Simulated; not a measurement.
# DyCd2, PBE: a self-consistent calculation at fixed positions

Program: an electronic-structure code (development build), plane waves with its own PAW datasets. The cell is a known structure type with other elements put in, then strained and with its atoms displaced. It was generated, and needn't be a real material.

## Input

Lengths are in Å, energies in eV and positions fractional. Keys for the starting density, mixing and convergence are left out.

```yaml
crystal:
  lattice:
    - [2.284997, 4.17162, 0.062228]
    - [-2.34584, 4.206747, 0.138814]
    - [-0.055233, 0.08371, 3.312553]
  atoms:
    - { symbol: Dy, position: [0.998755, 0.979323, 0.001503] }
    - { symbol: Cd, position: [0.330048, 0.328695, 0.47532] }
    - { symbol: Cd, position: [0.648366, 0.693662, 0.521088] }
kpoints:
  mp_grid: { grid: [5, 5, 5], shift: [0.0, 0.5, 0.0] }
magnetization:
  spin_polarized: false
scf:
  occupations: { method: fermi_dirac }
  lower_state_search: "off"
hamiltonian:
  pseudopotentials: { kind: paw }
  xc: pbe
basis:
  ecutwfc: 420
```

## Result

- Free energy: -27111.2952 eV per cell, -9037.0984 eV per atom (its zero depends on the PAW datasets)
- Energy extrapolated to zero smearing: -27110.9166 eV per cell
- Valence electrons: 60
- k-points at the start of the run: 63
- Spin: not polarised

Electrons near each atom are the smooth valence density's integral over a sphere (radii in Å: Dy 1.40, Cd 1.40). The spheres may overlap, only waves up to 11 Å⁻¹ are summed, and the values aren't ionic charges.

| Atom | Electrons |
|---|---|
| Dy 1 | 17.99 |
| Cd 2 | 18.99 |
| Cd 3 | 18.99 |

Long-wave Fourier components of the smooth valence density, as its integral over the cell times exp(-iG·r), in electrons:

| h k l | d, Å | Re | Im |
|---|---|---|---|
| 1 1 0 | 4.185 | -2.30 | 2.17 |
| 0 1 0 | 4.074 | 1.97 | 2.90 |
| 1 0 0 | 4.027 | -1.98 | -1.05 |
| 0 0 1 | 3.308 | -14.9 | -0.45 |
| 1 1 1 | 2.659 | 27.7 | 1.61 |
| 0 1 1 | 2.637 | 18.1 | 0.97 |
| 1 0 -1 | 2.562 | 26.8 | 1.08 |
| 1 0 1 | 2.550 | 21.0 | 0.76 |
| 1 1 -1 | 2.536 | 20.9 | 1.48 |
| 0 1 -1 | 2.505 | 23.4 | 0.49 |
| 1 2 0 | 2.404 | 32.3 | 1.20 |
| 2 1 0 | 2.375 | 32.4 | 2.96 |
| 1 -1 0 | 2.314 | 31.3 | 1.69 |
| 2 2 0 | 2.092 | 0.98 | 2.54 |

This state isn't known to be the ground state.
